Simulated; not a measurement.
# Cr4O6, r2SCAN: a self-consistent calculation at fixed positions

Program: an electronic-structure code (development build), plane waves with its own PAW datasets. The cell is strained, with displaced atoms. It was generated, and needn't be a real material.

## Input

Lengths are in Å, energies in eV and positions fractional. Keys for the starting density, mixing and convergence are left out.

```yaml
crystal:
  lattice:
    - [4.777188, -0.019775, -0.024235]
    - [-2.416454, 1.63132, 4.556303]
    - [-2.371469, -4.511558, -0.09617]
  atoms:
    - { symbol: Cr, position: [0.713754, 0.062963, 0.316908], spin: 3.0 }
    - { symbol: Cr, position: [0.360642, 0.543305, 0.161577], spin: 3.0 }
    - { symbol: Cr, position: [0.305528, 0.910138, 0.635282], spin: 3.0 }
    - { symbol: Cr, position: [0.700947, 0.529392, 0.854212], spin: 3.0 }
    - { symbol: O, position: [0.758431, 0.733418, 0.183551], spin: 0.0 }
    - { symbol: O, position: [0.251762, 0.806936, 0.962766], spin: 0.0 }
    - { symbol: O, position: [0.537403, 0.787701, 0.556019], spin: 0.0 }
    - { symbol: O, position: [0.189113, 0.250008, 0.740283], spin: 0.0 }
    - { symbol: O, position: [0.77742, 0.208146, 0.013244], spin: 0.0 }
    - { symbol: O, position: [0.492038, 0.256075, 0.401569], spin: 0.0 }
kpoints:
  mp_grid: { grid: [5, 4, 4], shift: [0.5, 0.5, 0.0] }
magnetization:
  spin_polarized: true
scf:
  occupations: { method: fermi_dirac }
hamiltonian:
  pseudopotentials: { kind: paw }
  xc: r2scan
basis:
  ecutwfc: 500
```

## Result

- Free energy: -16946.2958 eV per cell, -1694.6296 eV per atom (its zero depends on the PAW datasets)
- Energy extrapolated to zero smearing: -16946.2957 eV per cell
- Valence electrons: 92
- k-points at the start of the run: 40
- Spin: collinear
- Total spin moment of the cell: about 0.0 μB

Electrons near each atom are the smooth valence density's integral over a sphere (radii in Å: Cr 1.40, O 0.95). The spheres may overlap, only waves up to 11 Å⁻¹ are summed, and the values aren't ionic charges. The spin moments are the program's own, from other spheres that don't overlap.

| Atom | Electrons | Spin moment, μB |
|---|---|---|
| Cr 1 | 14.67 | -2.08 |
| Cr 2 | 14.92 | 1.90 |
| Cr 3 | 14.44 | 2.07 |
| Cr 4 | 14.06 | -2.18 |
| O 5 | 6.04 | 0.01 |
| O 6 | 5.90 | -0.02 |
| O 7 | 5.91 | 0.06 |
| O 8 | 5.75 | -0.01 |
| O 9 | 5.80 | 0.02 |
| O 10 | 5.70 | 0.00 |

Long-wave Fourier components of the smooth valence density, as its integral over the cell times exp(-iG·r), in electrons:

| h k l | d, Å | Re | Im |
|---|---|---|---|
| 0 1 0 | 4.504 | 1.76 | 6.30 |
| 0 0 1 | 4.222 | 3.73 | -2.41 |
| 1 -1 0 | 4.079 | -4.49 | 4.11 |
| 1 0 -1 | 4.036 | -5.03 | 0.13 |
| 0 1 -1 | 3.844 | -16.2 | 2.74 |
| 1 -1 -1 | 3.550 | -15.4 | 0.76 |
| 1 0 0 | 3.539 | -22.2 | 3.36 |
| 1 -2 0 | 2.683 | -22.3 | 3.30 |
| 1 1 -1 | 2.653 | -19.3 | 3.66 |
| 0 1 1 | 2.643 | -18.6 | 1.43 |
| 1 -1 1 | 2.556 | 21.3 | -1.42 |
| 1 0 -2 | 2.539 | 20.7 | -3.71 |
| 2 -1 -1 | 2.389 | 20.1 | -6.45 |
| 0 2 -1 | 2.371 | 16.0 | -5.84 |

This state isn't known to be the ground state.
